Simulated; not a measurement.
# F2Eu2Cu2S2, PBE: a self-consistent calculation at fixed positions

Program: an electronic-structure code (development build), plane waves with its own PAW datasets. The cell is disordered. It was generated, and needn't be a real material.

## Input

Lengths are in Å, energies in eV and positions fractional. Keys for the starting density, mixing and convergence are left out.

```yaml
crystal:
  lattice:
    - [5.121303, -1.124576, -0.805397]
    - [-1.123233, 5.681857, -0.217372]
    - [-0.954961, -0.415822, 5.121631]
  atoms:
    - { symbol: F, position: [0.634652, 0.564878, 0.32436] }
    - { symbol: F, position: [0.175781, 0.662883, 0.236178] }
    - { symbol: Eu, position: [0.477934, 0.660429, 0.717045] }
    - { symbol: Eu, position: [0.185397, 0.113734, 0.246053] }
    - { symbol: Cu, position: [0.924239, 0.247398, 0.729235] }
    - { symbol: Cu, position: [0.607095, 0.910371, 0.277079] }
    - { symbol: S, position: [0.643982, 0.324762, 0.049699] }
    - { symbol: S, position: [0.010852, 0.801981, 0.622423] }
kpoints:
  mp_grid: { grid: [4, 4, 4], shift: [0.5, 0.5, 0.0] }
magnetization:
  spin_polarized: false
scf:
  occupations: { method: fermi_dirac }
  lower_state_search: "off"
hamiltonian:
  pseudopotentials: { kind: paw }
  xc: pbe
basis:
  ecutwfc: 420
```

## Result

- Free energy: -34191.1357 eV per cell, -4273.8920 eV per atom (its zero depends on the PAW datasets)
- Energy extrapolated to zero smearing: -34190.3198 eV per cell
- Valence electrons: 98
- k-points at the start of the run: 32
- Spin: not polarised

Electrons near each atom are the smooth valence density's integral over a sphere (radii in Å: F 0.96, Eu 1.40, Cu 1.40, S 1.32). The spheres may overlap, only waves up to 11 Å⁻¹ are summed, and the values aren't ionic charges.

| Atom | Electrons |
|---|---|
| F 1 | 6.77 |
| F 2 | 6.68 |
| Eu 3 | 14.79 |
| Eu 4 | 14.76 |
| Cu 5 | 18.28 |
| Cu 6 | 18.60 |
| S 7 | 5.27 |
| S 8 | 5.36 |

Long-wave Fourier components of the smooth valence density, as its integral over the cell times exp(-iG·r), in electrons:

| h k l | d, Å | Re | Im |
|---|---|---|---|
| 0 1 0 | 5.199 | 8.11 | 2.80 |
| 0 0 1 | 4.841 | -8.70 | -10.3 |
| 1 0 0 | 4.541 | -5.37 | 6.64 |
| 1 -1 0 | 4.539 | 2.38 | 26.8 |
| 1 0 -1 | 4.168 | 6.92 | -16.8 |
| 0 1 -1 | 4.030 | -11.8 | 10.9 |
| 1 -1 -1 | 3.635 | 10.7 | -0.96 |
| 0 1 1 | 3.199 | 10.8 | -23.1 |
| 1 -1 1 | 3.061 | -16.0 | -10.1 |
| 1 1 -1 | 2.969 | -9.63 | -21.3 |
| 1 1 0 | 2.858 | 3.46 | -24.4 |
| 1 -2 0 | 2.856 | 2.67 | 5.76 |
| 1 0 1 | 2.831 | -4.63 | 11.1 |
| 0 2 0 | 2.599 | -11.7 | -9.49 |

This state isn't known to be the ground state.
